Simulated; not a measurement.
# YbNiGe2, PBE +U: a self-consistent calculation at fixed positions

Program: an electronic-structure code (development build), plane waves with its own PAW datasets. The cell is a crystal's, with a point defect. It was generated, and needn't be a real material.

## Input

Lengths are in Å, energies in eV and positions fractional. Keys for the starting density, mixing and convergence are left out.

```yaml
crystal:
  lattice:
    - [0.014872, 4.04898, 0.032271]
    - [4.061456, 0.014872, -0.041457]
    - [2.088589, 1.992674, -4.861373]
  atoms:
    - { symbol: Yb, position: [0.950722, 0.970201, 0.019894] }
    - { symbol: Ni, position: [0.242228, 0.688724, 0.559684] }
    - { symbol: Ge, position: [0.366378, 0.410347, 0.229409] }
    - { symbol: Ge, position: [0.661418, 0.667058, 0.716229] }
kpoints:
  mp_grid: { grid: [5, 5, 4], shift: [0.0, 0.0, 0.5] }
magnetization:
  spin_polarized: true
  magnetic_field: -43.31
scf:
  occupations: { method: fermi_dirac, width: 0.0176 }
hamiltonian:
  pseudopotentials: { kind: paw }
  xc: pbe
  hubbard:
    projectors: atomic
    sites:
      - { species: Ni, l: d, u: 3.22, j: 0.91 }
      - { species: Yb, l: f, u: 5.93, j: 0.81 }
basis:
  ecutwfc: 420
```

## Result

- Free energy: -28224.3381 eV per cell, -7056.0845 eV per atom (its zero depends on the PAW datasets)
- Energy extrapolated to zero smearing: -28224.3368 eV per cell
- Valence electrons: 70
- k-points at the start of the run: 50
- Spin: collinear, with every site's spin moment under 0.01 μB

Electrons near each atom are the smooth valence density's integral over a sphere (radii in Å: Yb 1.40, Ni 1.38, Ge 1.40). The spheres may overlap, only waves up to 11 Å⁻¹ are summed, and the values aren't ionic charges.

| Atom | Electrons |
|---|---|
| Yb 1 | 22.12 |
| Ni 2 | 17.97 |
| Ge 3 | 12.93 |
| Ge 4 | 13.25 |

Long-wave Fourier components of the smooth valence density, as the integral over the cell of the density times exp(-iG·r), in electrons:

| h k l | d, Å | Re | Im |
|---|---|---|---|
| 0 0 1 | 4.856 | 4.19 | 3.19 |
| 0 1 1 | 3.774 | 3.64 | -12.8 |
| 1 0 0 | 3.758 | 5.40 | -8.19 |
| 0 1 0 | 3.719 | -2.06 | 20.9 |
| 1 0 1 | 3.716 | 6.29 | 16.1 |
| 1 1 1 | 2.878 | 20.1 | 2.07 |
| 1 -1 0 | 2.856 | 21.7 | 9.25 |
| 0 1 2 | 2.557 | 32.3 | 12.0 |
| 1 0 -1 | 2.548 | 22.2 | 13.9 |
| 1 0 2 | 2.509 | 17.7 | -5.56 |
| 0 1 -1 | 2.506 | 34.3 | -9.54 |
| 1 -1 -1 | 2.490 | 23.7 | 4.08 |
| 1 1 2 | 2.479 | 27.2 | -0.27 |
| 1 1 0 | 2.472 | 21.3 | 12.9 |

This state isn't known to be the ground state.
